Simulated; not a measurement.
# ThTi2O6, PBE: a self-consistent calculation at fixed positions

Program: an electronic-structure code (development build), plane waves with its own PAW datasets. The cell is strained, with displaced atoms. It was generated, and needn't be a real material.

## Input

Lengths are in Å, energies in eV and positions fractional. Keys for the starting density, mixing and convergence are left out.

```yaml
crystal:
  lattice:
    - [-1.0e-06, 3.870973, 0.023294]
    - [4.865844, -1.935488, 0.161246]
    - [-1.721817, 1.897948, -6.38087]
  atoms:
    - { symbol: Th, position: [0.935048, 0.987754, 0.013078] }
    - { symbol: Ti, position: [0.847569, 0.251337, 0.577248] }
    - { symbol: Ti, position: [0.118543, 0.726871, 0.416679] }
    - { symbol: O, position: [0.028694, 0.634058, 0.657966] }
    - { symbol: O, position: [0.999535, 0.361494, 0.30317] }
    - { symbol: O, position: [0.625392, 0.195611, 0.903921] }
    - { symbol: O, position: [0.342296, 0.790581, 0.106673] }
    - { symbol: O, position: [0.379644, 0.200718, 0.606336] }
    - { symbol: O, position: [0.737414, 0.840332, 0.420324] }
kpoints:
  mp_grid: { grid: [5, 4, 3], shift: [0.0, 0.5, 0.0] }
magnetization:
  spin_polarized: false
scf:
  occupations: { method: cold, width: 0.0709 }
  lower_state_search: "off"
hamiltonian:
  pseudopotentials: { kind: paw }
  xc: pbe
basis:
  ecutwfc: 420
```

## Result

- Free energy: -21650.2536 eV per cell, -2405.5837 eV per atom (its zero depends on the PAW datasets)
- Energy extrapolated to zero smearing: -21650.2536 eV per cell
- Valence electrons: 72
- k-points at the start of the run: 30
- Spin: not polarised

Electrons near each atom are the smooth valence density's integral over a sphere (radii in Å: Th 1.40, Ti 1.40, O 0.95). The spheres may overlap, only waves up to 11 Å⁻¹ are summed, and the values aren't ionic charges.

| Atom | Electrons |
|---|---|
| Th 1 | 8.69 |
| Ti 2 | 12.44 |
| Ti 3 | 12.60 |
| O 4 | 5.85 |
| O 5 | 5.88 |
| O 6 | 5.64 |
| O 7 | 5.71 |
| O 8 | 5.76 |
| O 9 | 5.79 |

Long-wave Fourier components of the smooth valence density, as its integral over the cell times exp(-iG·r), in electrons:

| h k l | d, Å | Re | Im |
|---|---|---|---|
| 0 0 1 | 6.327 | -14.3 | -1.17 |
| 0 1 0 | 4.653 | 6.32 | -0.12 |
| 0 1 -1 | 4.420 | -3.22 | -0.30 |
| 1 0 0 | 3.553 | 14.7 | 3.25 |
| 1 -1 1 | 3.539 | 14.6 | 2.03 |
| 1 -1 0 | 3.355 | -18.0 | -0.20 |
| 1 0 1 | 3.330 | -15.4 | -4.72 |
| 0 1 1 | 3.312 | 18.6 | -0.03 |
| 0 0 2 | 3.163 | 13.1 | -2.63 |
| 0 1 -2 | 3.070 | 15.4 | 1.23 |
| 1 0 -1 | 2.908 | -5.87 | 2.74 |
| 1 -1 2 | 2.877 | 0.71 | 2.17 |
| 1 -1 -1 | 2.601 | -2.65 | 2.50 |
| 1 0 2 | 2.572 | -4.74 | 5.59 |

This state isn't known to be the ground state.
